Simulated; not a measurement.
# Pd4As4S4, PBE: a self-consistent calculation at fixed positions

Program: an electronic-structure code (development build), plane waves with its own PAW datasets. The cell is strained, with displaced atoms. It was generated, and needn't be a real material.

## Input

Lengths are in Å, energies in eV and positions fractional. Keys for the starting density, mixing and convergence are left out.

```yaml
crystal:
  lattice:
    - [5.861325, -0.142618, -0.012716]
    - [-0.142618, 5.972269, 0.237832]
    - [-0.012716, 0.237832, 5.920738]
  atoms:
    - { symbol: Pd, position: [0.974779, 0.994438, 0.977] }
    - { symbol: Pd, position: [0.511967, 0.038571, 0.511688] }
    - { symbol: Pd, position: [0.538672, 0.482989, 0.964096] }
    - { symbol: Pd, position: [0.006114, 0.497843, 0.475202] }
    - { symbol: As, position: [0.570186, 0.60485, 0.628364] }
    - { symbol: As, position: [0.854082, 0.410271, 0.116061] }
    - { symbol: As, position: [0.093991, 0.8759, 0.403685] }
    - { symbol: As, position: [0.373611, 0.136277, 0.866517] }
    - { symbol: S, position: [0.396242, 0.362365, 0.39421] }
    - { symbol: S, position: [0.054361, 0.607109, 0.919778] }
    - { symbol: S, position: [0.913921, 0.123622, 0.622593] }
    - { symbol: S, position: [0.59941, 0.856528, 0.119101] }
kpoints:
  mp_grid: { grid: [3, 3, 3], shift: [0.5, 0.5, 0.5] }
magnetization:
  spin_polarized: false
scf:
  occupations: { method: fermi_dirac, width: 0.0656 }
  lower_state_search: "off"
hamiltonian:
  pseudopotentials: { kind: paw }
  xc: pbe
basis:
  ecutwfc: 420
```

## Result

- Free energy: -50923.0622 eV per cell, -4243.5885 eV per atom (its zero depends on the PAW datasets)
- Energy extrapolated to zero smearing: -50923.0257 eV per cell
- Valence electrons: 156
- k-points at the start of the run: 14
- Spin: not polarised

Electrons near each atom are the smooth valence density's integral over a sphere (radii in Å: Pd 1.40, As 1.40, S 1.32). The spheres may overlap, only waves up to 11 Å⁻¹ are summed, and the values aren't ionic charges.

| Atom | Electrons |
|---|---|
| Pd 1 | 17.55 |
| Pd 2 | 17.61 |
| Pd 3 | 18.11 |
| Pd 4 | 17.55 |
| As 5 | 14.52 |
| As 6 | 15.01 |
| As 7 | 14.11 |
| As 8 | 14.14 |
| S 9 | 5.59 |
| S 10 | 5.71 |
| S 11 | 5.59 |
| S 12 | 5.28 |

Long-wave Fourier components of the smooth valence density, as its integral over the cell times exp(-iG·r), in electrons:

| h k l | d, Å | Re | Im |
|---|---|---|---|
| 0 1 0 | 5.953 | -4.44 | -5.07 |
| 0 0 1 | 5.907 | -1.12 | 6.99 |
| 1 0 0 | 5.856 | -0.91 | 7.04 |
| 0 1 1 | 4.371 | 0.38 | -8.04 |
| 1 -1 0 | 4.279 | 3.88 | -24.4 |
| 1 0 -1 | 4.162 | -2.55 | 29.8 |
| 1 0 1 | 4.156 | 3.87 | -11.4 |
| 1 1 0 | 4.078 | 2.60 | -8.69 |
| 0 1 -1 | 4.035 | -6.33 | -14.7 |
| 1 -1 -1 | 3.565 | 29.1 | -21.4 |
| 1 1 1 | 3.443 | 24.2 | -7.23 |
| 1 -1 1 | 3.373 | 26.3 | 12.3 |
| 1 1 -1 | 3.275 | 22.1 | -5.16 |
| 0 2 0 | 2.976 | 49.7 | -2.43 |

This state isn't known to be the ground state.
